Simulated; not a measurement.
# O4Nd4F4, PBE: a self-consistent calculation at fixed positions

Program: an electronic-structure code (development build), plane waves with its own PAW datasets. The cell is strained, with displaced atoms. It was generated, and needn't be a real material.

## Input

Lengths are in Å, energies in eV and positions fractional. Keys for the starting density, mixing and convergence are left out.

```yaml
crystal:
  lattice:
    - [5.856836, 3.405973, -0.057005]
    - [-1.924342, 3.357585, -0.011801]
    - [-0.051405, -2.290638, 6.480391]
  atoms:
    - { symbol: O, position: [0.036095, 0.200517, 0.373606] }
    - { symbol: O, position: [0.572906, 0.656736, 0.362368] }
    - { symbol: O, position: [0.41643, 0.369017, 0.646076] }
    - { symbol: O, position: [0.936016, 0.804507, 0.608737] }
    - { symbol: Nd, position: [0.132081, 0.375015, 0.767362] }
    - { symbol: Nd, position: [0.611943, 0.841081, 0.700792] }
    - { symbol: Nd, position: [0.395461, 0.115912, 0.271092] }
    - { symbol: Nd, position: [0.880003, 0.610321, 0.246187] }
    - { symbol: F, position: [0.18977, 0.546604, 0.123157] }
    - { symbol: F, position: [0.710373, 0.001285, 0.092322] }
    - { symbol: F, position: [0.32245, 0.974538, 0.895712] }
    - { symbol: F, position: [0.804393, 0.427447, 0.898228] }
kpoints:
  mp_grid: { grid: [3, 5, 3], shift: [0.5, 0.5, 0.5] }
magnetization:
  spin_polarized: false
scf:
  occupations: { method: fermi_dirac }
  lower_state_search: "off"
hamiltonian:
  pseudopotentials: { kind: paw }
  xc: pbe
basis:
  ecutwfc: 420
```

## Result

- Free energy: -34841.8934 eV per cell, -2903.4911 eV per atom (its zero depends on the PAW datasets)
- Energy extrapolated to zero smearing: -34840.7745 eV per cell
- Valence electrons: 108
- k-points at the start of the run: 23
- Spin: not polarised

Electrons near each atom are the smooth valence density's integral over a sphere (radii in Å: O 0.95, Nd 1.40, F 0.96). The spheres may overlap, only waves up to 11 Å⁻¹ are summed, and the values aren't ionic charges.

| Atom | Electrons |
|---|---|
| O 1 | 5.65 |
| O 2 | 5.75 |
| O 3 | 5.73 |
| O 4 | 5.64 |
| Nd 5 | 11.61 |
| Nd 6 | 11.70 |
| Nd 7 | 11.60 |
| Nd 8 | 11.72 |
| F 9 | 6.77 |
| F 10 | 6.75 |
| F 11 | 6.76 |
| F 12 | 6.76 |

Long-wave Fourier components of the smooth valence density, as its integral over the cell times exp(-iG·r), in electrons:

| h k l | d, Å | Re | Im |
|---|---|---|---|
| 1 0 0 | 6.654 | -0.77 | 1.05 |
| 0 0 1 | 6.464 | 1.66 | -1.05 |
| 1 0 -1 | 5.146 | -0.38 | 0.62 |
| 1 0 1 | 4.254 | 4.91 | -2.94 |
| 0 1 -1 | 3.713 | -1.03 | -2.02 |
| 0 1 0 | 3.701 | -3.73 | 1.30 |
| 2 0 0 | 3.327 | -1.20 | 3.12 |
| 1 1 -1 | 3.327 | -2.96 | -0.69 |
| 1 -1 0 | 3.304 | 1.15 | 3.12 |
| 0 0 2 | 3.232 | -22.7 | -0.83 |
| 2 0 -1 | 3.215 | -32.0 | 2.94 |
| 1 1 0 | 3.169 | -29.0 | -1.62 |
| 1 -1 1 | 3.164 | -27.5 | 2.40 |
| 1 0 -2 | 3.149 | -1.35 | 2.55 |

This state isn't known to be the ground state.
